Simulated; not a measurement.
# Cs3InF6, BLYP: a self-consistent calculation at fixed positions

Program: an electronic-structure code (development build), plane waves with its own PAW datasets. The cell is a known structure type with other elements put in, then strained and with its atoms displaced. It was generated, and needn't be a real material.

## Input

Lengths are in Å, energies in eV and positions fractional. Keys for the starting density, mixing and convergence are left out.

```yaml
crystal:
  lattice:
    - [0.0012, 4.835802, 4.852224]
    - [4.835017, 0.019248, 4.834176]
    - [4.84316, 4.825897, 0.011104]
  atoms:
    - { symbol: Cs, position: [0.247531, 0.253656, 0.243548] }
    - { symbol: Cs, position: [0.75335, 0.745642, 0.744591] }
    - { symbol: Cs, position: [0.002212, 0.000125, 0.002875] }
    - { symbol: In, position: [0.502698, 0.493515, 0.501531] }
    - { symbol: F, position: [0.300115, 0.695396, 0.309273] }
    - { symbol: F, position: [0.302828, 0.693511, 0.697318] }
    - { symbol: F, position: [0.69869, 0.306212, 0.688339] }
    - { symbol: F, position: [0.686374, 0.3147, 0.304917] }
    - { symbol: F, position: [0.300407, 0.309752, 0.698397] }
    - { symbol: F, position: [0.689016, 0.691232, 0.311865] }
kpoints:
  mp_grid: { grid: [3, 3, 3], shift: [0.0, 0.0, 0.0] }
magnetization:
  spin_polarized: false
scf:
  occupations: { method: fermi_dirac }
  lower_state_search: "off"
hamiltonian:
  pseudopotentials: { kind: paw }
  xc: blyp
basis:
  ecutwfc: 420
```

## Result

- Free energy: -27553.6680 eV per cell, -2755.3668 eV per atom (its zero depends on the PAW datasets)
- Energy extrapolated to zero smearing: -27553.6680 eV per cell
- Valence electrons: 82
- k-points at the start of the run: 14
- Spin: not polarised

Electrons near each atom are the smooth valence density's integral over a sphere (radii in Å: Cs 1.40, In 1.40, F 0.96). The spheres may overlap, only waves up to 11 Å⁻¹ are summed, and the values aren't ionic charges.

| Atom | Electrons |
|---|---|
| Cs 1 | 6.66 |
| Cs 2 | 6.66 |
| Cs 3 | 6.70 |
| In 4 | 13.42 |
| F 5 | 6.77 |
| F 6 | 6.77 |
| F 7 | 6.80 |
| F 8 | 6.82 |
| F 9 | 6.79 |
| F 10 | 6.80 |

Long-wave Fourier components of the smooth valence density, as its integral over the cell times exp(-iG·r), in electrons:

| h k l | d, Å | Re | Im |
|---|---|---|---|
| 1 1 1 | 5.592 | -18.2 | -0.36 |
| 1 0 0 | 5.590 | -17.6 | -0.26 |
| 0 0 1 | 5.575 | -18.3 | 0.14 |
| 0 1 0 | 5.562 | -19.0 | -0.23 |
| 0 1 1 | 4.838 | 20.8 | -0.36 |
| 1 1 0 | 4.838 | 20.8 | -0.05 |
| 1 0 1 | 4.821 | 20.6 | -0.57 |
| 2 1 1 | 3.425 | 13.2 | 0.11 |
| 1 0 -1 | 3.424 | 13.4 | -1.35 |
| 1 2 1 | 3.418 | 13.9 | 0.89 |
| 1 1 2 | 3.418 | 13.5 | -0.08 |
| 1 -1 0 | 3.412 | 13.4 | -0.72 |
| 0 1 -1 | 3.405 | 13.6 | -0.16 |
| 2 1 0 | 2.922 | -1.83 | 0.31 |

This state isn't known to be the ground state.
